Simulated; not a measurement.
# Mn2Cl4, r2SCAN: a self-consistent calculation at fixed positions

Program: an electronic-structure code (development build), plane waves with its own PAW datasets. The cell is a known structure type with other elements put in, at an estimated volume. It was generated, and needn't be a real material.

## Input

Lengths are in Å, energies in eV and positions fractional. Keys for the starting density, mixing and convergence are left out.

```yaml
crystal:
  lattice:
    - [6.03085215, 0.0, 0.0]
    - [0.0, 6.03085215, 0.0]
    - [0.0, 0.0, 3.96439078]
  atoms:
    - { symbol: Mn, position: [0.0, 0.0, 0.0], spin: 5.0 }
    - { symbol: Mn, position: [0.5, 0.5, 0.5], spin: -5.0 }
    - { symbol: Cl, position: [0.304, 0.304, 0.0] }
    - { symbol: Cl, position: [0.696, 0.696, 0.0] }
    - { symbol: Cl, position: [0.804, 0.196, 0.5] }
    - { symbol: Cl, position: [0.196, 0.804, 0.5] }
kpoints:
  mp_grid: { grid: [3, 3, 5], shift: [0.5, 0.5, 0.0] }
magnetization:
  spin_polarized: true
scf:
  occupations: { method: fermi_dirac }
hamiltonian:
  pseudopotentials: { kind: paw }
  xc: r2scan
basis:
  ecutwfc: 500
```

## Result

- Free energy: -12151.5729 eV per cell, -2025.2621 eV per atom (its zero depends on the PAW datasets)
- Energy extrapolated to zero smearing: -12151.5729 eV per cell
- Valence electrons: 58
- k-points at the start of the run: 12
- Spin: collinear
- Total spin moment of the cell: about 0.0 μB

Electrons near each atom are the smooth valence density's integral over a sphere (radii in Å: Mn 1.40, Cl 1.28). The spheres may overlap, only waves up to 11 Å⁻¹ are summed, and the values aren't ionic charges. The spin moments are the program's own, from other spheres that don't overlap.

| Atom | Electrons | Spin moment, μB |
|---|---|---|
| Mn 1 | 13.70 | 4.50 |
| Mn 2 | 13.70 | -4.50 |
| Cl 3 | 6.25 | -0.02 |
| Cl 4 | 6.25 | -0.02 |
| Cl 5 | 6.25 | 0.02 |
| Cl 6 | 6.25 | 0.02 |

Long-wave Fourier components of the smooth valence density, as its integral over the cell times exp(-iG·r), in electrons:

| h k l | d, Å | Re | Im |
|---|---|---|---|
| 1 1 0 | 4.264 | 26.1 | 0.00 |
| 1 -1 0 | 4.264 | 26.1 | 0.00 |
| 0 1 1 | 3.313 | 16.3 | 0.00 |
| 0 1 -1 | 3.313 | 16.3 | 0.00 |
| 1 0 1 | 3.313 | 16.3 | 0.00 |
| 1 0 -1 | 3.313 | 16.3 | 0.00 |
| 0 2 0 | 3.015 | 9.69 | 0.00 |
| 2 0 0 | 3.015 | 9.69 | 0.00 |
| 1 1 1 | 2.904 | -11.9 | 0.00 |
| 1 1 -1 | 2.904 | -11.9 | 0.00 |
| 1 -1 1 | 2.904 | 11.9 | 0.00 |
| 1 -1 -1 | 2.904 | 11.9 | 0.00 |
| 1 2 0 | 2.697 | 7.05 | 0.00 |
| 1 -2 0 | 2.697 | -7.05 | 0.00 |

This state isn't known to be the ground state.
